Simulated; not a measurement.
# Mo2O12Co2Sr4, PBE +U: a self-consistent calculation at fixed positions

Program: an electronic-structure code (development build), plane waves with its own PAW datasets. The cell matches entry 1541625 of the Crystallography Open Database, at 1.025 times its volume per atom.

## Input

Lengths are in Å, energies in eV and positions fractional. Keys for the starting density, mixing and convergence are left out.

```yaml
crystal:
  lattice:
    - [0.0, 3.99169428, 3.99169428]
    - [3.99169428, 0.0, 3.99169428]
    - [7.98338856, 7.98338856, 0.0]
  atoms:
    - { symbol: Mo, position: [0.0, 0.0, 0.0], spin: 2.0 }
    - { symbol: Mo, position: [0.0, 0.0, 0.5], spin: -2.0 }
    - { symbol: O, position: [0.75, 0.25, 0.125] }
    - { symbol: O, position: [0.75, 0.25, 0.625] }
    - { symbol: O, position: [0.25, 0.75, 0.125] }
    - { symbol: O, position: [0.25, 0.75, 0.625] }
    - { symbol: O, position: [0.25, 0.75, 0.375] }
    - { symbol: O, position: [0.25, 0.75, 0.875] }
    - { symbol: O, position: [0.75, 0.25, 0.375] }
    - { symbol: O, position: [0.75, 0.25, 0.875] }
    - { symbol: O, position: [0.25, 0.25, 0.375] }
    - { symbol: O, position: [0.25, 0.25, 0.875] }
    - { symbol: O, position: [0.75, 0.75, 0.125] }
    - { symbol: O, position: [0.75, 0.75, 0.625] }
    - { symbol: Co, position: [0.5, 0.5, 0.25], spin: 3.0 }
    - { symbol: Co, position: [0.5, 0.5, 0.75], spin: -3.0 }
    - { symbol: Sr, position: [0.25, 0.25, 0.125] }
    - { symbol: Sr, position: [0.25, 0.25, 0.625] }
    - { symbol: Sr, position: [0.75, 0.75, 0.375] }
    - { symbol: Sr, position: [0.75, 0.75, 0.875] }
kpoints:
  mp_grid: { grid: [4, 4, 2], shift: [0.0, 0.0, 0.5] }
magnetization:
  spin_polarized: true
scf:
  occupations: { method: fermi_dirac }
hamiltonian:
  pseudopotentials: { kind: paw }
  xc: pbe
  hubbard:
    projectors: all-electron-ortho-atomic
    sites:
      - { species: Co, l: d, u_eff: 1.04 }
      - { species: Mo, l: d, u_eff: 2.78 }
basis:
  ecutwfc: 420
```

## Result

- Free energy: -41156.7600 eV per cell, -2057.8380 eV per atom (its zero depends on the PAW datasets)
- Energy extrapolated to zero smearing: -41156.7149 eV per cell
- Valence electrons: 174
- k-points at the start of the run: 16 (the crystal's symmetry wasn't imposed)
- Spin: collinear
- Total spin moment of the cell: about 0.0 μB

Electrons near each atom are the smooth valence density's integral over a sphere (radii in Å: Mo 1.40, O 0.95, Co 1.39, Sr 1.40). The spheres may overlap, only waves up to 11 Å⁻¹ are summed, and the values aren't ionic charges. The spin moments are the program's own, from other spheres that don't overlap.

| Atom | Electrons | Spin moment, μB |
|---|---|---|
| Mo 1 | 13.10 | 0.00 |
| Mo 2 | 13.10 | 0.00 |
| O 3 | 5.69 | 0.06 |
| O 4 | 5.69 | -0.06 |
| O 5 | 5.69 | 0.06 |
| O 6 | 5.69 | -0.06 |
| O 7 | 5.69 | 0.06 |
| O 8 | 5.69 | -0.06 |
| O 9 | 5.69 | 0.06 |
| O 10 | 5.69 | -0.06 |
| O 11 | 5.69 | 0.06 |
| O 12 | 5.69 | -0.06 |
| O 13 | 5.69 | 0.06 |
| O 14 | 5.69 | -0.06 |
| Co 15 | 17.02 | 2.53 |
| Co 16 | 17.02 | -2.53 |
| Sr 17 | 8.00 | 0.00 |
| Sr 18 | 8.00 | 0.00 |
| Sr 19 | 8.00 | 0.00 |
| Sr 20 | 8.00 | 0.00 |

Long-wave Fourier components of the smooth valence density, as its integral over the cell times exp(-iG·r), in electrons:

| h k l | d, Å | Re | Im |
|---|---|---|---|
| 0 0 2 | 4.609 | -8.48 | 0.00 |
| 0 1 0 | 4.609 | -8.48 | 0.00 |
| 1 0 0 | 4.609 | -8.51 | 0.00 |
| 1 1 2 | 4.609 | -8.48 | 0.00 |
| 0 1 2 | 3.992 | 43.0 | 0.00 |
| 1 0 2 | 3.992 | 43.0 | 0.00 |
| 1 1 0 | 3.992 | 43.0 | 0.00 |
| 0 1 -2 | 2.823 | 37.9 | 0.00 |
| 1 0 -2 | 2.823 | 38.0 | 0.00 |
| 1 1 4 | 2.823 | 37.9 | 0.00 |
| 1 2 2 | 2.823 | 37.9 | 0.00 |
| 1 -1 0 | 2.823 | 38.0 | 0.00 |
| 2 1 2 | 2.823 | 38.0 | 0.00 |
| 0 1 4 | 2.407 | -10.4 | 0.00 |

This state isn't known to be the ground state.
